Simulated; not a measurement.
# Ti2F10Ca2, a composed functional: a self-consistent calculation at fixed positions

Program: an electronic-structure code (development build), plane waves with its own PAW datasets. The cell is strained, with displaced atoms. It was generated, and needn't be a real material.

## Input

Lengths are in Å, energies in eV and positions fractional. Keys for the starting density, mixing and convergence are left out.

```yaml
crystal:
  lattice:
    - [2.987488, 3.354709, 3.534462]
    - [3.032622, -3.363363, 3.505046]
    - [3.415186, -0.053308, -7.059343]
  atoms:
    - { symbol: Ti, position: [0.003729, 0.977035, 0.011895] }
    - { symbol: Ti, position: [0.959314, 0.006435, 0.44893] }
    - { symbol: F, position: [0.918039, 0.105447, 0.776361] }
    - { symbol: F, position: [0.08376, 0.904742, 0.229092] }
    - { symbol: F, position: [0.669088, 0.310897, 0.447795] }
    - { symbol: F, position: [0.673621, 0.308591, 0.069554] }
    - { symbol: F, position: [0.261826, 0.729381, 0.524846] }
    - { symbol: F, position: [0.319223, 0.653007, 0.961625] }
    - { symbol: F, position: [0.785325, 0.770851, 0.39408] }
    - { symbol: F, position: [0.219234, 0.327552, 0.188234] }
    - { symbol: F, position: [0.215372, 0.246653, 0.599214] }
    - { symbol: F, position: [0.787445, 0.773912, 0.88776] }
    - { symbol: Ca, position: [0.538918, 0.477058, 0.790819] }
    - { symbol: Ca, position: [0.475678, 0.552039, 0.269809] }
kpoints:
  mp_grid: { grid: [4, 4, 3], shift: [0.5, 0.5, 0.0] }
magnetization:
  spin_polarized: false
scf:
  occupations: { method: fermi_dirac }
  lower_state_search: "off"
hamiltonian:
  pseudopotentials: { kind: paw }
  xc: { exchange: { rpw86: 0.32, pbe: 0.68 }, correlation: pbe }
basis:
  ecutwfc: 420
```

## Result

- Free energy: -16782.8978 eV per cell, -1198.7784 eV per atom (its zero depends on the PAW datasets)
- Energy extrapolated to zero smearing: -16782.6806 eV per cell
- Valence electrons: 114
- k-points at the start of the run: 24
- Spin: not polarised

Electrons near each atom are the smooth valence density's integral over a sphere (radii in Å: Ti 1.40, F 0.96, Ca 1.40). The spheres may overlap, only waves up to 11 Å⁻¹ are summed, and the values aren't ionic charges.

| Atom | Electrons |
|---|---|
| Ti 1 | 11.72 |
| Ti 2 | 11.54 |
| F 3 | 6.69 |
| F 4 | 6.84 |
| F 5 | 6.74 |
| F 6 | 6.71 |
| F 7 | 6.70 |
| F 8 | 6.75 |
| F 9 | 6.76 |
| F 10 | 6.69 |
| F 11 | 6.67 |
| F 12 | 6.75 |
| Ca 13 | 8.56 |
| Ca 14 | 8.81 |

Long-wave Fourier components of the smooth valence density, as its integral over the cell times exp(-iG·r), in electrons:

| h k l | d, Å | Re | Im |
|---|---|---|---|
| 0 0 1 | 7.183 | 0.07 | -8.83 |
| 0 1 0 | 5.288 | 3.96 | 2.06 |
| 1 0 0 | 5.246 | 11.2 | 1.59 |
| 1 0 -1 | 4.885 | 3.15 | 3.19 |
| 0 1 -1 | 4.843 | -5.27 | 2.85 |
| 1 1 -1 | 4.535 | 1.71 | 5.74 |
| 1 1 0 | 4.242 | 44.6 | 8.43 |
| 0 1 1 | 3.845 | -0.63 | 2.75 |
| 1 0 1 | 3.792 | -4.81 | -0.06 |
| 0 0 2 | 3.591 | 10.9 | 10.5 |
| 1 1 -2 | 3.526 | 15.2 | -1.39 |
| 1 0 -2 | 3.405 | 31.3 | 3.57 |
| 0 1 -2 | 3.366 | 30.8 | 4.36 |
| 1 -1 0 | 3.359 | 36.5 | 2.79 |

This state isn't known to be the ground state.
